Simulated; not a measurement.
# Zn12Ge6La4, r2SCAN: a self-consistent calculation at fixed positions

Program: an electronic-structure code (development build), plane waves with its own PAW datasets. The cell is strained, with displaced atoms. It was generated, and needn't be a real material.

## Input

Lengths are in Å, energies in eV and positions fractional. Keys for the starting density, mixing and convergence are left out.

```yaml
crystal:
  lattice:
    - [7.778096, -0.017694, 0.003038]
    - [-3.902736, 6.751584, 4.19441]
    - [0.003271, 0.018269, 8.362467]
  atoms:
    - { symbol: Zn, position: [0.183695, 0.999043, 0.000588] }
    - { symbol: Zn, position: [0.183575, 0.995875, 0.509378] }
    - { symbol: Zn, position: [0.806813, 0.810136, 0.099232] }
    - { symbol: Zn, position: [0.811634, 0.807193, 0.589334] }
    - { symbol: Zn, position: [0.005897, 0.191716, 0.411751] }
    - { symbol: Zn, position: [0.993247, 0.178237, 0.919173] }
    - { symbol: Ge, position: [0.37896, 0.99699, 0.25618] }
    - { symbol: Ge, position: [0.378469, 0.001043, 0.750075] }
    - { symbol: Ge, position: [0.627218, 0.622057, 0.435565] }
    - { symbol: Ge, position: [0.620067, 0.625557, 0.938032] }
    - { symbol: Ge, position: [0.001197, 0.379758, 0.064945] }
    - { symbol: Ge, position: [0.990654, 0.377239, 0.560307] }
    - { symbol: La, position: [0.326817, 0.66976, 0.170282] }
    - { symbol: La, position: [0.334347, 0.668501, 0.668158] }
    - { symbol: La, position: [0.662968, 0.326821, 0.335922] }
    - { symbol: La, position: [0.649544, 0.323398, 0.8326] }
    - { symbol: Zn, position: [0.717514, 0.006852, 0.252204] }
    - { symbol: Zn, position: [0.710263, 0.989956, 0.759611] }
    - { symbol: Zn, position: [0.292314, 0.293548, 0.106043] }
    - { symbol: Zn, position: [0.288889, 0.29131, 0.608186] }
    - { symbol: Zn, position: [0.001589, 0.708607, 0.392776] }
    - { symbol: Zn, position: [0.992316, 0.709276, 0.89821] }
kpoints:
  mp_grid: { grid: [3, 3, 3], shift: [0.0, 0.5, 0.0] }
magnetization:
  spin_polarized: false
scf:
  occupations: { method: fermi_dirac }
  lower_state_search: "off"
hamiltonian:
  pseudopotentials: { kind: paw }
  xc: r2scan
basis:
  ecutwfc: 500
```

## Result

- Free energy: -90795.2030 eV per cell, -4127.0547 eV per atom (its zero depends on the PAW datasets)
- Energy extrapolated to zero smearing: -90795.1528 eV per cell
- Valence electrons: 272
- k-points at the start of the run: 14
- Spin: not polarised

Electrons near each atom are the smooth valence density's integral over a sphere (radii in Å: Zn 1.40, Ge 1.40, La 1.40). The spheres may overlap, only waves up to 11 Å⁻¹ are summed, and the values aren't ionic charges.

| Atom | Electrons |
|---|---|
| Zn 1 | 11.41 |
| Zn 2 | 11.41 |
| Zn 3 | 11.44 |
| Zn 4 | 11.39 |
| Zn 5 | 11.41 |
| Zn 6 | 11.38 |
| Ge 7 | 13.14 |
| Ge 8 | 13.17 |
| Ge 9 | 13.18 |
| Ge 10 | 13.18 |
| Ge 11 | 13.14 |
| Ge 12 | 13.12 |
| La 13 | 8.18 |
| La 14 | 8.15 |
| La 15 | 8.17 |
| La 16 | 8.18 |
| Zn 17 | 11.21 |
| Zn 18 | 11.21 |
| Zn 19 | 11.18 |
| Zn 20 | 11.18 |
| Zn 21 | 11.22 |
| Zn 22 | 11.19 |

Long-wave Fourier components of the smooth valence density, as its integral over the cell times exp(-iG·r), in electrons:

| h k l | d, Å | Re | Im |
|---|---|---|---|
| 0 1 1 | 7.118 | 0.65 | 1.47 |
| 0 0 1 | 7.090 | -0.10 | -1.10 |
| 1 -1 0 | 6.749 | 21.8 | -0.49 |
| 0 1 0 | 6.734 | 21.8 | 1.09 |
| 1 0 0 | 6.722 | 21.2 | 1.16 |
| 1 0 1 | 5.698 | 0.21 | -1.71 |
| 1 -1 -1 | 5.693 | 0.15 | 0.45 |
| 1 -2 -1 | 4.361 | 0.35 | -1.41 |
| 1 -1 1 | 4.350 | 2.65 | 3.31 |
| 1 1 1 | 4.349 | 0.90 | 1.85 |
| 1 0 -1 | 4.334 | -0.99 | 2.13 |
| 0 1 2 | 4.181 | -43.5 | 0.37 |
| 0 2 1 | 3.962 | 0.43 | -0.43 |
| 0 1 -1 | 3.948 | 1.33 | -0.97 |

This state isn't known to be the ground state.
